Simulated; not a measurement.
# LiCs2F6Sb, r2SCAN: a self-consistent calculation at fixed positions

Program: an electronic-structure code (development build), plane waves with its own PAW datasets. The cell is a known structure type with other elements put in, at an estimated volume, with no exact symmetry. It was generated, and needn't be a real material.

## Input

Lengths are in Å, energies in eV and positions fractional. Keys for the starting density, mixing and convergence are left out.

```yaml
crystal:
  lattice:
    - [3.11425549, 5.42218128, 0.04695417]
    - [-3.10666183, 5.41779614, 0.01365772]
    - [0.0270999, 0.02848119, 5.19362083]
  atoms:
    - { symbol: Li, position: [0.020581, 0.996459, 0.506762] }
    - { symbol: Cs, position: [0.310644, 0.380253, 0.262704] }
    - { symbol: Cs, position: [0.690627, 0.650763, 0.728472] }
    - { symbol: F, position: [0.141775, 0.153282, 0.755916] }
    - { symbol: F, position: [0.734108, 0.113858, 0.742918] }
    - { symbol: F, position: [0.123799, 0.706321, 0.740201] }
    - { symbol: F, position: [0.254912, 0.878098, 0.233669] }
    - { symbol: F, position: [0.873691, 0.868667, 0.245219] }
    - { symbol: F, position: [0.872481, 0.235475, 0.223562] }
    - { symbol: Sb, position: [0.053016, 0.974872, 0.012292] }
kpoints:
  mp_grid: { grid: [4, 4, 4], shift: [0.5, 0.0, 0.5] }
magnetization:
  spin_polarized: false
scf:
  occupations: { method: fermi_dirac }
  lower_state_search: "off"
hamiltonian:
  pseudopotentials: { kind: paw }
  xc: r2scan
basis:
  ecutwfc: 500
```

## Result

- Free energy: -22938.1417 eV per cell, -2293.8142 eV per atom (its zero depends on the PAW datasets)
- Energy extrapolated to zero smearing: -22938.1417 eV per cell
- Valence electrons: 78
- k-points at the start of the run: 32
- Spin: not polarised

Electrons near each atom are the smooth valence density's integral over a sphere (radii in Å: Li 1.40, Cs 1.40, F 0.96, Sb 1.40). The spheres may overlap, only waves up to 11 Å⁻¹ are summed, and the values aren't ionic charges.

| Atom | Electrons |
|---|---|
| Li 1 | 4.01 |
| Cs 2 | 6.70 |
| Cs 3 | 6.69 |
| F 4 | 6.80 |
| F 5 | 6.74 |
| F 6 | 6.79 |
| F 7 | 7.09 |
| F 8 | 6.81 |
| F 9 | 6.89 |
| Sb 10 | 15.31 |

Long-wave Fourier components of the smooth valence density, as its integral over the cell times exp(-iG·r), in electrons:

| h k l | d, Å | Re | Im |
|---|---|---|---|
| 1 1 0 | 5.420 | 23.2 | 0.83 |
| 1 0 0 | 5.398 | 26.5 | -4.56 |
| 0 1 0 | 5.392 | 23.1 | 2.19 |
| 0 0 1 | 5.193 | 9.77 | -0.35 |
| 1 1 1 | 3.771 | 10.2 | -8.05 |
| 1 0 1 | 3.770 | 6.00 | -4.60 |
| 0 1 -1 | 3.747 | 9.75 | 3.11 |
| 0 1 1 | 3.734 | 8.83 | -1.95 |
| 1 1 -1 | 3.729 | 8.40 | 1.86 |
| 1 0 -1 | 3.715 | 11.1 | -2.02 |
| 2 1 0 | 3.126 | 8.55 | -2.51 |
| 1 2 0 | 3.123 | 9.94 | -2.11 |
| 1 -1 0 | 3.110 | 10.3 | -2.37 |
| 2 2 0 | 2.710 | -6.89 | -1.27 |

This state isn't known to be the ground state.
